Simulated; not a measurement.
# Y5Ga2N6, r2SCAN: a self-consistent calculation at fixed positions

Program: an electronic-structure code (development build), plane waves with its own PAW datasets. The cell is a crystal's, with a point defect. It was generated, and needn't be a real material.

## Input

Lengths are in Å, energies in eV and positions fractional. Keys for the starting density, mixing and convergence are left out.

```yaml
crystal:
  lattice:
    - [7.552822, -0.142809, 0.017658]
    - [-3.900087, 6.269401, -0.199882]
    - [0.012596, -0.15737, 5.438562]
  atoms:
    - { symbol: "Y", position: [0.366061, 0.291433, 0.23586] }
    - { symbol: "Y", position: [0.065952, 0.355876, 0.750257] }
    - { symbol: "Y", position: [0.75323, 0.079584, 0.238195] }
    - { symbol: "Y", position: [0.656502, 0.718523, 0.760841] }
    - { symbol: "Y", position: [0.944957, 0.641669, 0.197089] }
    - { symbol: Ga, position: [0.349743, 0.674076, 0.238889] }
    - { symbol: Ga, position: [0.623007, 0.299915, 0.728351] }
    - { symbol: "N", position: [0.066807, 0.410132, 0.256388] }
    - { symbol: "N", position: [0.692241, 0.091501, 0.777155] }
    - { symbol: "N", position: [0.582566, 0.694785, 0.237763] }
    - { symbol: "N", position: [0.922482, 0.608564, 0.773651] }
    - { symbol: "N", position: [0.307769, 0.920246, 0.253534] }
    - { symbol: "N", position: [0.41214, 0.317058, 0.758229] }
kpoints:
  mp_grid: { grid: [3, 3, 4], shift: [0.5, 0.5, 0.0] }
magnetization:
  spin_polarized: false
scf:
  occupations: { method: fermi_dirac, width: 0.0186 }
  lower_state_search: "off"
hamiltonian:
  pseudopotentials: { kind: paw }
  xc: r2scan
total_charge: -1
basis:
  ecutwfc: 500
```

## Result

- Free energy: -29187.5922 eV per cell, -2245.1994 eV per atom (its zero depends on the PAW datasets)
- Energy extrapolated to zero smearing: -29187.5860 eV per cell
- Valence electrons: 112
- k-points at the start of the run: 19
- Spin: not polarised

Electrons near each atom are the smooth valence density's integral over a sphere (radii in Å: Y 1.40, Ga 1.40, N 1.02). The spheres may overlap, only waves up to 11 Å⁻¹ are summed, and the values aren't ionic charges.

| Atom | Electrons |
|---|---|
| Y 1 | 8.77 |
| Y 2 | 8.80 |
| Y 3 | 8.91 |
| Y 4 | 8.78 |
| Y 5 | 8.93 |
| Ga 6 | 13.27 |
| Ga 7 | 13.14 |
| N 8 | 4.85 |
| N 9 | 4.78 |
| N 10 | 5.02 |
| N 11 | 4.71 |
| N 12 | 4.68 |
| N 13 | 4.95 |

Long-wave Fourier components of the smooth valence density, as its integral over the cell times exp(-iG·r), in electrons:

| h k l | d, Å | Re | Im |
|---|---|---|---|
| 1 -1 0 | 6.558 | -8.02 | 6.95 |
| 1 0 0 | 6.336 | -12.3 | 7.90 |
| 0 1 0 | 6.186 | -19.1 | -4.63 |
| 0 0 1 | 5.431 | 5.73 | -8.01 |
| 1 -1 1 | 4.255 | 13.3 | 5.01 |
| 0 1 -1 | 4.208 | -21.2 | 8.18 |
| 1 0 -1 | 4.182 | 23.7 | 1.36 |
| 1 -1 -1 | 4.114 | -13.1 | -4.78 |
| 1 0 1 | 4.067 | -19.8 | 0.24 |
| 0 1 1 | 3.966 | 18.5 | -0.77 |
| 2 -1 0 | 3.774 | -7.83 | -0.70 |
| 1 -2 0 | 3.680 | 2.71 | 1.96 |
| 1 1 0 | 3.562 | -4.53 | 9.61 |
| 2 -2 0 | 3.279 | -17.1 | -4.79 |

This state isn't known to be the ground state.
